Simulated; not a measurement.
# AuNaS2, PBEsol: a self-consistent calculation at fixed positions

Program: an electronic-structure code (development build), plane waves with its own PAW datasets. The cell is a known structure type with other elements put in, at an estimated volume. It was generated, and needn't be a real material.

## Input

Lengths are in Å, energies in eV and positions fractional. Keys for the starting density, mixing and convergence are left out.

```yaml
crystal:
  lattice:
    - [3.840628, 0.0, 0.0]
    - [-1.920314, 3.326085, 0.0]
    - [-1.920314, 1.108695, 6.422056]
  atoms:
    - { symbol: Au, position: [0.5, 0.5, 0.5] }
    - { symbol: Na, position: [0.0, 0.0, 0.0] }
    - { symbol: S, position: [0.2426, 0.7574, 0.7278] }
    - { symbol: S, position: [0.7574, 0.2426, 0.2722] }
kpoints:
  mp_grid: { grid: [6, 6, 3], shift: [0.0, 0.0, 0.0] }
magnetization:
  spin_polarized: false
scf:
  occupations: { method: fermi_dirac }
  lower_state_search: "off"
hamiltonian:
  pseudopotentials: { kind: paw }
  xc: pbesol
basis:
  ecutwfc: 420
```

## Result

- Free energy: -16253.6418 eV per cell, -4063.4104 eV per atom (its zero depends on the PAW datasets)
- Energy extrapolated to zero smearing: -16253.5821 eV per cell
- Valence electrons: 40
- k-points at the start of the run: 34
- Spin: not polarised

Electrons near each atom are the smooth valence density's integral over a sphere (radii in Å: Au 1.40, Na 1.40, S 1.32). The spheres may overlap, only waves up to 11 Å⁻¹ are summed, and the values aren't ionic charges.

| Atom | Electrons |
|---|---|
| Au 1 | 17.67 |
| Na 2 | 8.33 |
| S 3 | 5.15 |
| S 4 | 5.15 |

Long-wave Fourier components of the smooth valence density, as its integral over the cell times exp(-iG·r), in electrons:

| h k l | d, Å | Re | Im |
|---|---|---|---|
| 0 0 1 | 6.422 | -10.1 | 0.00 |
| 1 0 0 | 3.278 | -5.38 | 0.00 |
| 1 -1 -1 | 3.278 | -5.38 | 0.00 |
| 0 1 0 | 3.278 | -5.38 | 0.00 |
| 0 0 2 | 3.211 | 13.6 | 0.00 |
| 1 0 -1 | 3.144 | 13.3 | 0.00 |
| 1 -1 0 | 3.144 | 13.3 | 0.00 |
| 0 1 1 | 3.144 | 13.3 | 0.00 |
| 0 1 -1 | 2.737 | 21.3 | 0.00 |
| 1 0 1 | 2.737 | 21.3 | 0.00 |
| 1 -1 -2 | 2.737 | 21.3 | 0.00 |
| 1 0 -2 | 2.518 | -2.84 | 0.00 |
| 1 -1 1 | 2.518 | -2.84 | 0.00 |
| 0 1 2 | 2.518 | -2.84 | 0.00 |

This state isn't known to be the ground state.
